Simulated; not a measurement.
# Hg2Nd2Dy2Se6, r2SCAN: a self-consistent calculation at fixed positions

Program: an electronic-structure code (development build), plane waves with its own PAW datasets. The cell is a known structure type with other elements put in, at an estimated volume. It was generated, and needn't be a real material.

## Input

Lengths are in Å, energies in eV and positions fractional. Keys for the starting density, mixing and convergence are left out.

```yaml
crystal:
  lattice:
    - [4.159989, 0.0, 0.0]
    - [2.079995, -7.596011, 0.0]
    - [0.0, 0.0, -10.782829]
  atoms:
    - { symbol: Hg, position: [0.45548, 0.08904, 0.75] }
    - { symbol: Hg, position: [0.54452, 0.91096, 0.25] }
    - { symbol: Nd, position: [0.0, 0.0, 0.0] }
    - { symbol: Nd, position: [0.0, 0.0, 0.5] }
    - { symbol: Dy, position: [0.7432, 0.5136, 0.75] }
    - { symbol: Dy, position: [0.2568, 0.4864, 0.25] }
    - { symbol: Se, position: [0.37569, 0.24862, 0.95219] }
    - { symbol: Se, position: [0.62431, 0.75138, 0.45219] }
    - { symbol: Se, position: [0.62431, 0.75138, 0.04781] }
    - { symbol: Se, position: [0.37569, 0.24862, 0.54781] }
    - { symbol: Se, position: [0.06176, 0.87648, 0.75] }
    - { symbol: Se, position: [0.93824, 0.12352, 0.25] }
kpoints:
  mp_grid: { grid: [5, 3, 2], shift: [0.0, 0.0, 0.5] }
magnetization:
  spin_polarized: false
scf:
  occupations: { method: fermi_dirac }
hamiltonian:
  pseudopotentials: { kind: paw }
  xc: r2scan
basis:
  ecutwfc: 500
```

## Result

- Free energy: -96449.8008 eV per cell, -8037.4834 eV per atom (its zero depends on the PAW datasets)
- Energy extrapolated to zero smearing: -96449.0585 eV per cell
- Valence electrons: 204
- k-points at the start of the run: 8
- Spin: not polarised

Electrons near each atom are the smooth valence density's integral over a sphere (radii in Å: Hg 1.40, Nd 1.40, Dy 1.40, Se 1.40). The spheres may overlap, only waves up to 11 Å⁻¹ are summed, and the values aren't ionic charges.

| Atom | Electrons |
|---|---|
| Hg 1 | 18.83 |
| Hg 2 | 18.83 |
| Nd 3 | 11.62 |
| Nd 4 | 11.62 |
| Dy 5 | 17.70 |
| Dy 6 | 17.70 |
| Se 7 | 15.18 |
| Se 8 | 15.18 |
| Se 9 | 15.18 |
| Se 10 | 15.18 |
| Se 11 | 15.21 |
| Se 12 | 15.21 |

Long-wave Fourier components of the smooth valence density, as its integral over the cell times exp(-iG·r), in electrons:

| h k l | d, Å | Re | Im |
|---|---|---|---|
| 0 1 0 | 7.596 | 41.2 | 0.00 |
| 0 1 1 | 6.210 | 12.6 | 0.00 |
| 0 1 -1 | 6.210 | -12.6 | 0.00 |
| 0 0 2 | 5.391 | -27.6 | 0.00 |
| 0 1 2 | 4.396 | 4.58 | 0.00 |
| 0 1 -2 | 4.396 | 4.58 | 0.00 |
| 1 0 0 | 4.012 | -25.3 | 0.00 |
| 1 1 0 | 4.012 | -25.3 | 0.00 |
| 0 2 0 | 3.798 | 8.92 | 0.00 |
| 1 0 1 | 3.760 | -0.99 | 0.00 |
| 1 0 -1 | 3.760 | 0.99 | 0.00 |
| 1 1 1 | 3.760 | 0.99 | 0.00 |
| 1 1 -1 | 3.760 | -0.99 | 0.00 |
| 0 2 1 | 3.582 | 6.26 | 0.00 |

This state isn't known to be the ground state.
